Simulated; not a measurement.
# Cs2La2Zn2Te6, r2SCAN: a self-consistent calculation at fixed positions

Program: an electronic-structure code (development build), plane waves with its own PAW datasets. The cell is a slab in vacuum. It was generated, and needn't be a real material.

## Input

Lengths are in Å, energies in eV and positions fractional. Keys for the starting density, mixing and convergence are left out.

```yaml
crystal:
  lattice:
    - [12.194024, 0.0, 0.0]
    - [-0.141215, -8.655619, 0.0]
    - [0.0, 0.0, 20.77974907]
  atoms:
    - { symbol: Cs, position: [0.748016, 0.652791, 0.5909479] }
    - { symbol: Cs, position: [0.256707, 0.572276, 0.47849451] }
    - { symbol: La, position: [0.012383, 0.035319, 0.41671022] }
    - { symbol: La, position: [0.525005, 0.016229, 0.42465661] }
    - { symbol: Zn, position: [0.738834, 0.157117, 0.51904957] }
    - { symbol: Zn, position: [0.252208, 0.023506, 0.54178019] }
    - { symbol: Te, position: [0.941696, 0.336141, 0.49212285] }
    - { symbol: Te, position: [0.427649, 0.863728, 0.56073791] }
    - { symbol: Te, position: [0.093081, 0.893329, 0.55150634] }
    - { symbol: Te, position: [0.580558, 0.296772, 0.49708837] }
    - { symbol: Te, position: [0.738219, 0.901836, 0.43330812] }
    - { symbol: Te, position: [0.239142, 0.114731, 0.4090521] }
kpoints:
  mp_grid: { grid: [2, 2, 1], shift: [0.0, 0.0, 0.0] }
magnetization:
  spin_polarized: false
scf:
  occupations: { method: fermi_dirac }
  lower_state_search: "off"
hamiltonian:
  pseudopotentials: { kind: paw }
  xc: r2scan
efield:
  axis: 3
  dipole_correction: true
  amplitude: 0.033
basis:
  ecutwfc: 500
```

## Result

- Free energy: -72529.9045 eV per cell, -6044.1587 eV per atom (its zero depends on the PAW datasets)
- Energy extrapolated to zero smearing: -72529.9037 eV per cell
- Valence electrons: 160
- k-points at the start of the run: 4
- Spin: not polarised

Electrons near each atom are the smooth valence density's integral over a sphere (radii in Å: Cs 1.40, La 1.40, Zn 1.40, Te 1.40). The spheres may overlap, only waves up to 11 Å⁻¹ are summed, and the values aren't ionic charges.

| Atom | Electrons |
|---|---|
| Cs 1 | 6.66 |
| Cs 2 | 6.68 |
| La 3 | 8.16 |
| La 4 | 8.22 |
| Zn 5 | 11.15 |
| Zn 6 | 11.37 |
| Te 7 | 14.07 |
| Te 8 | 14.13 |
| Te 9 | 14.29 |
| Te 10 | 14.27 |
| Te 11 | 14.23 |
| Te 12 | 14.21 |

Long-wave Fourier components of the smooth valence density, as the integral over the cell of the density times exp(-iG·r), in electrons:

| h k l | d, Å | Re | Im |
|---|---|---|---|
| 0 0 1 | 20.780 | -147 | -7.22 |
| 1 0 0 | 12.192 | -1.46 | -1.72 |
| 1 0 1 | 10.516 | 1.71 | -1.78 |
| 1 0 -1 | 10.516 | 1.09 | 2.75 |
| 0 0 2 | 10.390 | 114 | 10.3 |
| 0 1 0 | 8.656 | 57.7 | -12.6 |
| 0 1 1 | 7.990 | -63.6 | 4.18 |
| 0 1 -1 | 7.990 | -38.4 | 22.6 |
| 1 0 2 | 7.908 | -3.96 | 6.35 |
| 1 0 -2 | 7.908 | 1.65 | -0.83 |
| 1 -1 0 | 7.113 | -10.9 | -12.5 |
| 1 1 0 | 7.004 | 5.04 | -20.0 |
| 0 0 3 | 6.927 | -70.3 | -7.36 |
| 1 -1 1 | 6.730 | 21.2 | 1.67 |

This state isn't known to be the ground state.
